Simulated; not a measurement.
# Te6Be2, a composed functional: a self-consistent calculation at fixed positions

Program: an electronic-structure code (development build), plane waves with its own PAW datasets. The cell is a known structure type with other elements put in, then strained and with its atoms displaced. It was generated, and needn't be a real material.

## Input

Lengths are in Å, energies in eV and positions fractional. Keys for the starting density, mixing and convergence are left out.

```yaml
crystal:
  lattice:
    - [5.950363, -0.009702, -0.228048]
    - [-0.006761, 3.871675, -0.012316]
    - [-1.75161, -0.028395, 10.12162]
  atoms:
    - { symbol: Te, position: [0.904379, 0.739168, 0.17477] }
    - { symbol: Te, position: [0.121156, 0.253095, 0.82315] }
    - { symbol: Te, position: [0.434755, 0.711092, 0.171848] }
    - { symbol: Te, position: [0.558605, 0.295457, 0.828846] }
    - { symbol: Be, position: [0.667052, 0.247221, 0.32132] }
    - { symbol: Be, position: [0.312605, 0.733151, 0.661813] }
    - { symbol: Te, position: [0.766462, 0.742709, 0.550201] }
    - { symbol: Te, position: [0.222895, 0.216065, 0.447989] }
kpoints:
  mp_grid: { grid: [3, 5, 2], shift: [0.0, 0.5, 0.0] }
magnetization:
  spin_polarized: false
scf:
  occupations: { method: fermi_dirac }
  lower_state_search: "off"
hamiltonian:
  pseudopotentials: { kind: paw }
  xc: { exchange: slater, correlation: pbe }
basis:
  ecutwfc: 420
```

## Result

- Free energy: -40774.3602 eV per cell, -5096.7950 eV per atom (its zero depends on the PAW datasets)
- Energy extrapolated to zero smearing: -40774.2540 eV per cell
- Valence electrons: 100
- k-points at the start of the run: 16
- Spin: not polarised

Electrons near each atom are the smooth valence density's integral over a sphere (radii in Å: Te 1.40, Be 1.31). The spheres may overlap, only waves up to 11 Å⁻¹ are summed, and the values aren't ionic charges.

| Atom | Electrons |
|---|---|
| Te 1 | 13.93 |
| Te 2 | 14.00 |
| Te 3 | 14.00 |
| Te 4 | 14.03 |
| Be 5 | 1.30 |
| Be 6 | 1.30 |
| Te 7 | 13.85 |
| Te 8 | 13.87 |

Long-wave Fourier components of the smooth valence density, as its integral over the cell times exp(-iG·r), in electrons:

| h k l | d, Å | Re | Im |
|---|---|---|---|
| 0 0 1 | 10.047 | -2.50 | -0.20 |
| 1 0 0 | 5.824 | -1.58 | -2.16 |
| 1 0 -1 | 5.567 | -5.03 | 0.55 |
| 0 0 2 | 5.024 | -9.97 | -0.06 |
| 1 0 1 | 4.637 | -5.46 | -2.19 |
| 1 0 -2 | 4.269 | -13.0 | 2.31 |
| 0 1 0 | 3.872 | -5.09 | 0.33 |
| 0 1 -1 | 3.620 | -34.3 | 0.66 |
| 0 1 1 | 3.605 | 24.8 | -1.05 |
| 1 0 2 | 3.464 | 19.1 | 0.54 |
| 0 0 3 | 3.349 | -50.6 | -0.26 |
| 1 -1 0 | 3.231 | 28.2 | -3.24 |
| 1 1 0 | 3.217 | -19.2 | -2.27 |
| 1 0 -3 | 3.206 | 18.7 | 2.07 |

This state isn't known to be the ground state.
